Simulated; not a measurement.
# Si2TmPt2, r2SCAN: a self-consistent calculation at fixed positions

Program: an electronic-structure code (development build), plane waves with its own PAW datasets. The cell is a known structure type with other elements put in, then strained and with its atoms displaced. It was generated, and needn't be a real material.

## Input

Lengths are in Å, energies in eV and positions fractional. Keys for the starting density, mixing and convergence are left out.

```yaml
crystal:
  lattice:
    - [-0.00083, 4.102475, -0.002368]
    - [4.09946, -0.00083, -0.007403]
    - [2.058299, 2.053696, -4.983107]
  atoms:
    - { symbol: Si, position: [0.320887, 0.374951, 0.25515] }
    - { symbol: Si, position: [0.660535, 0.625974, 0.714479] }
    - { symbol: Tm, position: [0.080423, 0.970643, 0.940193], spin: 2.0 }
    - { symbol: Pt, position: [0.717589, 0.266983, 0.50528] }
    - { symbol: Pt, position: [0.257387, 0.713838, 0.537025] }
kpoints:
  mp_grid: { grid: [5, 5, 4], shift: [0.5, 0.0, 0.5] }
magnetization:
  spin_polarized: true
scf:
  occupations: { method: cold, width: 0.1402 }
hamiltonian:
  pseudopotentials: { kind: paw }
  xc: r2scan
basis:
  ecutwfc: 500
```

## Result

- Free energy: -39277.8594 eV per cell, -7855.5719 eV per atom (its zero depends on the PAW datasets)
- Energy extrapolated to zero smearing: -39277.8557 eV per cell
- Valence electrons: 67
- k-points at the start of the run: 50
- Spin: collinear
- Total spin moment of the cell: about 1.6 μB

Electrons near each atom are the smooth valence density's integral over a sphere (radii in Å: Si 1.40, Tm 1.40, Pt 1.40). The spheres may overlap, only waves up to 11 Å⁻¹ are summed, and the values aren't ionic charges. The spin moments are the program's own, from other spheres that don't overlap.

| Atom | Electrons | Spin moment, μB |
|---|---|---|
| Si 1 | 3.73 | 0.00 |
| Si 2 | 4.56 | 0.00 |
| Tm 3 | 20.90 | 1.60 |
| Pt 4 | 17.59 | 0.00 |
| Pt 5 | 17.60 | 0.00 |

Long-wave Fourier components of the smooth valence density, as its integral over the cell times exp(-iG·r), in electrons:

| h k l | d, Å | Re | Im |
|---|---|---|---|
| 0 0 1 | 4.978 | -11.8 | 11.1 |
| 0 1 1 | 3.796 | 14.5 | 9.10 |
| 1 0 1 | 3.795 | 20.4 | -3.08 |
| 1 0 0 | 3.792 | 10.5 | -8.95 |
| 0 1 0 | 3.786 | 10.4 | 3.02 |
| 1 -1 0 | 2.900 | -6.59 | -10.0 |
| 1 1 1 | 2.899 | -3.89 | 1.04 |
| 0 1 2 | 2.584 | 10.1 | 11.6 |
| 1 0 2 | 2.582 | 8.81 | 4.82 |
| 1 0 -1 | 2.579 | 10.6 | -11.0 |
| 0 1 -1 | 2.575 | 19.7 | -1.84 |
| 1 1 2 | 2.509 | 30.3 | 3.55 |
| 1 -1 -1 | 2.508 | 23.7 | -9.52 |
| 1 -1 1 | 2.504 | 29.8 | -6.13 |

This state isn't known to be the ground state. An open f shell has many self-consistent states, and a run often ends in a higher one.
